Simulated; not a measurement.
# K2EuS2, PBE +U with spin-orbit coupling: a self-consistent calculation at fixed positions

Program: an electronic-structure code (development build), plane waves with its own PAW datasets. The cell is a known structure type with other elements put in, at an estimated volume. It was generated, and needn't be a real material.

## Input

Lengths are in Å, energies in eV and positions fractional. Keys for the starting density, mixing and convergence are left out.

```yaml
crystal:
  lattice:
    - [0.0, 0.0, 3.713363]
    - [4.84599, -3.661644, 1.856681]
    - [4.84599, 3.661644, -1.856681]
  atoms:
    - { symbol: K, position: [0.5, 0.692, 0.692] }
    - { symbol: K, position: [0.5, 0.308, 0.308] }
    - { symbol: Eu, position: [0.0, 0.0, 0.0] }
    - { symbol: S, position: [0.716, 0.784, 0.216] }
    - { symbol: S, position: [0.284, 0.216, 0.784] }
kpoints:
  mp_grid: { grid: [5, 3, 3], shift: [0.5, 0.5, 0.5] }
magnetization:
  noncollinear: true
  spin_orbit: true
scf:
  occupations: { method: fermi_dirac, width: 0.0582 }
hamiltonian:
  pseudopotentials: { kind: paw_fr }
  xc: pbe
  hubbard:
    projectors: all-electron-ortho-atomic
    sites: [{ species: Eu, l: f, u_eff: 4.35 }]
basis:
  ecutwfc: 420
```

## Result

- Free energy: -13653.3415 eV per cell, -2730.6683 eV per atom (its zero depends on the PAW datasets)
- Energy extrapolated to zero smearing: -13653.3289 eV per cell
- Valence electrons: 47
- k-points at the start of the run: 16
- Spin: spinor wavefunctions, with every site's spin moment under 0.01 μB

Electrons near each atom are the smooth valence density's integral over a sphere (radii in Å: K 1.40, Eu 1.40, S 1.32). The spheres may overlap, only waves up to 11 Å⁻¹ are summed, and the values aren't ionic charges.

| Atom | Electrons |
|---|---|
| K 1 | 7.86 |
| K 2 | 7.86 |
| Eu 3 | 15.16 |
| S 4 | 5.56 |
| S 5 | 5.56 |

Eigenvalues of the Hubbard occupation matrices (spin and orbital together):

- Eu 3 4f: 0.00 0.00 0.01 0.01 0.03 0.03 0.08 0.08 0.99 0.99 1.00 1.00 1.00 1.00

Long-wave Fourier components of the smooth valence density, as its integral over the cell times exp(-iG·r), in electrons:

| h k l | d, Å | Re | Im |
|---|---|---|---|
| 0 0 1 | 5.843 | 11.0 | 0.00 |
| 0 1 0 | 5.843 | 11.0 | 0.00 |
| 0 1 1 | 4.846 | 12.1 | 0.00 |
| 0 1 -1 | 3.662 | 16.4 | 0.00 |
| 1 0 -1 | 3.468 | 8.04 | 0.00 |
| 1 1 0 | 3.468 | 8.04 | 0.00 |
| 1 0 0 | 3.312 | -1.97 | 0.00 |
| 1 1 -1 | 3.312 | -1.97 | 0.00 |
| 0 1 2 | 2.956 | 19.4 | 0.00 |
| 0 2 1 | 2.956 | 19.4 | 0.00 |
| 0 0 2 | 2.921 | -2.65 | 0.00 |
| 0 2 0 | 2.921 | -2.65 | 0.00 |
| 1 2 0 | 2.734 | 14.7 | 0.00 |
| 1 0 -2 | 2.734 | 14.7 | 0.00 |

A later search on this cell and these settings reached a state 1096 meV per atom lower, so the state above isn't the ground state.
